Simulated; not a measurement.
# Tl2Hg3, a composed functional: a self-consistent calculation at fixed positions

Program: an electronic-structure code (development build), plane waves with its own PAW datasets. The cell is a known structure type with other elements put in, at an estimated volume. It was generated, and needn't be a real material.

## Input

Lengths are in Å, energies in eV and positions fractional. Keys for the starting density, mixing and convergence are left out.

```yaml
crystal:
  lattice:
    - [2.061853, 3.571232, 0.0]
    - [-2.061853, 3.571232, 0.0]
    - [-2.061853, 1.190407, 9.76453]
  atoms:
    - { symbol: Tl, position: [0.718, 0.564, 0.154] }
    - { symbol: Hg, position: [0.818, 0.364, 0.454] }
    - { symbol: Hg, position: [0.525, 0.95, 0.575] }
    - { symbol: Tl, position: [0.242, 0.516, 0.726] }
    - { symbol: Hg, position: [0.0, 0.0, 0.0] }
kpoints:
  mp_grid: { grid: [5, 5, 2], shift: [0.0, 0.5, 0.0] }
magnetization:
  spin_polarized: false
scf:
  occupations: { method: fermi_dirac, width: 0.0623 }
  lower_state_search: "off"
hamiltonian:
  pseudopotentials: { kind: paw }
  xc:
    exchange: { pbe: { weight: 1.0, kappa: 1.129, mu: 0.2309 } }
    correlation: pbe
basis:
  ecutwfc: 420
```

## Result

- Free energy: -64466.2014 eV per cell, -12893.2403 eV per atom (its zero depends on the PAW datasets)
- Energy extrapolated to zero smearing: -64466.1833 eV per cell
- Valence electrons: 86
- k-points at the start of the run: 18
- Spin: not polarised

Electrons near each atom are the smooth valence density's integral over a sphere (radii in Å: Tl 1.40, Hg 1.40). The spheres may overlap, only waves up to 11 Å⁻¹ are summed, and the values aren't ionic charges.

| Atom | Electrons |
|---|---|
| Tl 1 | 11.32 |
| Hg 2 | 18.73 |
| Hg 3 | 18.86 |
| Tl 4 | 11.33 |
| Hg 5 | 18.61 |

Long-wave Fourier components of the smooth valence density, as its integral over the cell times exp(-iG·r), in electrons:

| h k l | d, Å | Re | Im |
|---|---|---|---|
| 0 0 1 | 9.764 | -11.1 | 5.22 |
| 0 0 2 | 4.882 | 27.0 | -16.5 |
| 1 0 0 | 3.545 | 4.82 | 14.9 |
| 1 1 0 | 3.545 | 4.82 | -14.9 |
| 0 1 1 | 3.545 | 4.82 | 14.9 |
| 1 1 1 | 3.470 | 2.81 | 2.29 |
| 0 1 0 | 3.470 | 2.76 | -2.29 |
| 1 0 -1 | 3.470 | 2.81 | -2.29 |
| 0 0 3 | 3.255 | -1.28 | -5.54 |
| 0 1 2 | 3.210 | 34.4 | -14.0 |
| 1 0 1 | 3.210 | 34.4 | -14.0 |
| 1 1 -1 | 3.210 | 34.4 | 14.0 |
| 0 1 -1 | 3.049 | 10.2 | 0.90 |
| 1 0 -2 | 3.049 | 10.2 | 0.88 |

This state isn't known to be the ground state.
